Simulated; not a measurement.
# U2, PBE: a self-consistent calculation at fixed positions

Program: an electronic-structure code (development build), plane waves with its own PAW datasets. The cell matches entry 9008584 of the Crystallography Open Database, at 1.000 times its volume per atom.

## Input

Lengths are in Å, energies in eV and positions fractional. Keys for the starting density, mixing and convergence are left out.

```yaml
crystal:
  lattice:
    - [1.427, 2.9345, 0.0]
    - [1.427, -2.9345, 0.0]
    - [0.0, 0.0, -4.955]
  atoms:
    - { symbol: U, position: [0.1025, 0.8975, 0.75] }
    - { symbol: U, position: [0.8975, 0.1025, 0.25] }
kpoints:
  mp_grid: { grid: [7, 7, 4], shift: [0.0, 0.0, 0.0] }
magnetization:
  spin_polarized: false
scf:
  occupations: { method: methfessel_paxton, width: 0.0584 }
  lower_state_search: "off"
hamiltonian:
  pseudopotentials: { kind: paw }
  xc: pbe
basis:
  ecutwfc: 420
```

## Result

- Free energy: -28181.0410 eV per cell, -14090.5205 eV per atom (its zero depends on the PAW datasets)
- Energy extrapolated to zero smearing: -28181.0410 eV per cell
- Valence electrons: 28
- k-points at the start of the run: 48
- Spin: not polarised

Electrons near each atom are the smooth valence density's integral over a sphere (radii in Å: U 1.40). The spheres may overlap, only waves up to 11 Å⁻¹ are summed, and the values aren't ionic charges.

| Atom | Electrons |
|---|---|
| U 1 | 11.54 |
| U 2 | 11.54 |

Long-wave Fourier components of the smooth valence density, as the integral over the cell of the density times exp(-iG·r), in electrons:

| h k l | d, Å | Re | Im |
|---|---|---|---|
| 1 -1 0 | 2.934 | 2.97 | 0.00 |
| 0 1 0 | 2.567 | 6.46 | 0.00 |
| 1 0 0 | 2.567 | 6.46 | 0.00 |
| 1 -1 1 | 2.525 | 7.34 | 0.00 |
| 1 -1 -1 | 2.525 | -7.34 | 0.00 |
| 0 0 2 | 2.478 | -7.25 | 0.00 |
| 0 1 1 | 2.279 | -3.47 | 0.00 |
| 0 1 -1 | 2.279 | 3.47 | 0.00 |
| 1 0 1 | 2.279 | 3.47 | 0.00 |
| 1 0 -1 | 2.279 | -3.47 | 0.00 |
| 1 -1 2 | 1.893 | -0.79 | 0.00 |
| 1 -1 -2 | 1.893 | -0.79 | 0.00 |
| 0 1 2 | 1.782 | -1.74 | 0.00 |
| 0 1 -2 | 1.782 | -1.74 | 0.00 |

This state isn't known to be the ground state.
